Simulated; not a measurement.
# PtF6Co, r2SCAN +U: a self-consistent calculation at fixed positions

Program: an electronic-structure code (development build), plane waves with its own PAW datasets. The cell is a known structure type with other elements put in, then strained and with its atoms displaced. It was generated, and needn't be a real material.

## Input

Lengths are in Å, energies in eV and positions fractional. Keys for the starting density, mixing and convergence are left out.

```yaml
crystal:
  lattice:
    - [2.540725, 4.362183, 0.023124]
    - [-2.485188, 4.330119, -0.024849]
    - [0.025864, -2.898355, 4.700252]
  atoms:
    - { symbol: Pt, position: [0.003758, 0.001044, 0.990779] }
    - { symbol: F, position: [0.226163, 0.627878, 0.715977] }
    - { symbol: F, position: [0.887908, 0.209264, 0.73612] }
    - { symbol: F, position: [0.650829, 0.874515, 0.748679] }
    - { symbol: F, position: [0.778784, 0.348069, 0.258903] }
    - { symbol: F, position: [0.149051, 0.757745, 0.263529] }
    - { symbol: F, position: [0.376758, 0.151405, 0.285799] }
    - { symbol: Co, position: [0.470816, 0.486305, 0.476989], spin: 3.0 }
kpoints:
  mp_grid: { grid: [4, 5, 4], shift: [0.0, 0.0, 0.5] }
magnetization:
  spin_polarized: true
scf:
  occupations: { method: fermi_dirac }
hamiltonian:
  pseudopotentials: { kind: paw }
  xc: r2scan
  hubbard:
    projectors: all-electron-ortho-atomic
    sites: [{ species: Co, l: d, u: 4.24, j: 0.52 }]
basis:
  ecutwfc: 500
```

## Result

- Free energy: -22522.3742 eV per cell, -2815.2968 eV per atom (its zero depends on the PAW datasets)
- Energy extrapolated to zero smearing: -22522.3741 eV per cell
- Valence electrons: 77
- k-points at the start of the run: 40
- Spin: collinear
- Total spin moment of the cell: about 3.0 μB

Electrons near each atom are the smooth valence density's integral over a sphere (radii in Å: Pt 1.40, F 0.96, Co 1.39). The spheres may overlap, only waves up to 11 Å⁻¹ are summed, and the values aren't ionic charges. The spin moments are the program's own, from other spheres that don't overlap.

| Atom | Electrons | Spin moment, μB |
|---|---|---|
| Pt 1 | 17.54 | 0.05 |
| F 2 | 6.79 | 0.03 |
| F 3 | 6.80 | 0.02 |
| F 4 | 6.76 | 0.01 |
| F 5 | 6.77 | 0.02 |
| F 6 | 6.78 | 0.02 |
| F 7 | 6.85 | 0.03 |
| Co 8 | 17.41 | 2.39 |

Eigenvalues of the Hubbard occupation matrices (spin up; spin down):

- Co 8 3d: 0.97 0.98 0.99 1.00 1.00; 0.04 0.08 0.10 0.98 0.99

Long-wave Fourier components of the smooth valence density, as the integral over the cell of the density times exp(-iG·r), in electrons:

| h k l | d, Å | Re | Im |
|---|---|---|---|
| 0 0 1 | 4.699 | -4.64 | -1.29 |
| 1 0 0 | 4.197 | 1.84 | -3.22 |
| 1 1 -1 | 4.154 | 0.94 | -3.03 |
| 0 1 0 | 4.117 | 1.17 | -2.32 |
| 0 1 -1 | 3.715 | 32.2 | -2.61 |
| 1 1 0 | 3.698 | 31.1 | 5.59 |
| 1 0 -1 | 3.690 | 31.6 | -0.07 |
| 1 0 1 | 2.767 | 15.9 | 7.17 |
| 1 1 -2 | 2.738 | 15.5 | -0.21 |
| 0 1 1 | 2.710 | 15.6 | 4.76 |
| 2 1 -1 | 2.524 | 6.79 | 3.71 |
| 1 -1 0 | 2.513 | 7.31 | 3.02 |
| 1 2 -1 | 2.496 | 6.22 | 1.79 |
| 0 1 -2 | 2.380 | -5.83 | -0.13 |

This state isn't known to be the ground state.
